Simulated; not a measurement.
# Mn3O8Ca2, a composed functional: a self-consistent calculation at fixed positions

Program: an electronic-structure code (development build), plane waves with its own PAW datasets. The cell matches entry 2106826 of the Crystallography Open Database, at 1.047 times its volume per atom.

## Input

Lengths are in Å, energies in eV and positions fractional. Keys for the starting density, mixing and convergence are left out.

```yaml
crystal:
  lattice:
    - [5.59153638, 2.97040851, 0.0]
    - [5.59153638, -2.97040851, 0.0]
    - [1.69397052, 0.0, -4.72327953]
  atoms:
    - { symbol: Mn, position: [0.25914, 0.74086, 0.0] }
    - { symbol: Mn, position: [0.74086, 0.25914, 0.0] }
    - { symbol: O, position: [0.60385, 0.60385, 0.03742] }
    - { symbol: O, position: [0.39615, 0.39615, 0.96258] }
    - { symbol: Ca, position: [0.72442, 0.72442, 0.33407] }
    - { symbol: Ca, position: [0.27558, 0.27558, 0.66593] }
    - { symbol: Mn, position: [0.0, 0.0, 0.5] }
    - { symbol: O, position: [0.32217, 0.87901, 0.60829] }
    - { symbol: O, position: [0.12099, 0.67783, 0.39171] }
    - { symbol: O, position: [0.67783, 0.12099, 0.39171] }
    - { symbol: O, position: [0.87901, 0.32217, 0.60829] }
    - { symbol: O, position: [0.09726, 0.09726, 0.09798] }
    - { symbol: O, position: [0.90274, 0.90274, 0.90202] }
kpoints:
  mp_grid: { grid: [4, 4, 4], shift: [0.0, 0.0, 0.0] }
magnetization:
  spin_polarized: false
scf:
  occupations: { method: fermi_dirac, width: 0.1344 }
  lower_state_search: "off"
hamiltonian:
  pseudopotentials: { kind: paw }
  xc: { exchange: r2scan, correlation: pbesol }
basis:
  ecutwfc: 500
```

## Result

- Free energy: -19939.0121 eV per cell, -1533.7702 eV per atom (its zero depends on the PAW datasets)
- Energy extrapolated to zero smearing: -19938.5459 eV per cell
- Valence electrons: 113
- k-points at the start of the run: 24
- Spin: not polarised

Electrons near each atom are the smooth valence density's integral over a sphere (radii in Å: Mn 1.40, O 0.95, Ca 1.40). The spheres may overlap, only waves up to 11 Å⁻¹ are summed, and the values aren't ionic charges.

| Atom | Electrons |
|---|---|
| Mn 1 | 15.50 |
| Mn 2 | 15.50 |
| O 3 | 5.69 |
| O 4 | 5.69 |
| Ca 5 | 8.53 |
| Ca 6 | 8.53 |
| Mn 7 | 15.59 |
| O 8 | 5.73 |
| O 9 | 5.73 |
| O 10 | 5.73 |
| O 11 | 5.73 |
| O 12 | 5.71 |
| O 13 | 5.71 |

Long-wave Fourier components of the smooth valence density, as its integral over the cell times exp(-iG·r), in electrons:

| h k l | d, Å | Re | Im |
|---|---|---|---|
| 1 1 0 | 5.263 | 37.2 | 0.00 |
| 1 0 0 | 5.174 | 12.3 | 0.00 |
| 0 1 0 | 5.174 | 12.3 | 0.00 |
| 0 0 1 | 4.723 | 7.39 | 0.00 |
| 1 1 1 | 4.313 | 20.3 | 0.00 |
| 1 0 1 | 3.818 | -4.26 | 0.00 |
| 0 1 1 | 3.818 | -4.26 | 0.00 |
| 0 1 -1 | 3.232 | -23.6 | 0.00 |
| 1 0 -1 | 3.232 | -23.6 | 0.00 |
| 1 1 -1 | 3.042 | 15.4 | 0.00 |
| 2 1 0 | 3.021 | 14.3 | 0.00 |
| 1 2 0 | 3.021 | 14.3 | 0.00 |
| 1 -1 0 | 2.970 | 2.35 | 0.00 |
| 2 1 1 | 2.966 | -21.4 | 0.00 |

This state isn't known to be the ground state.
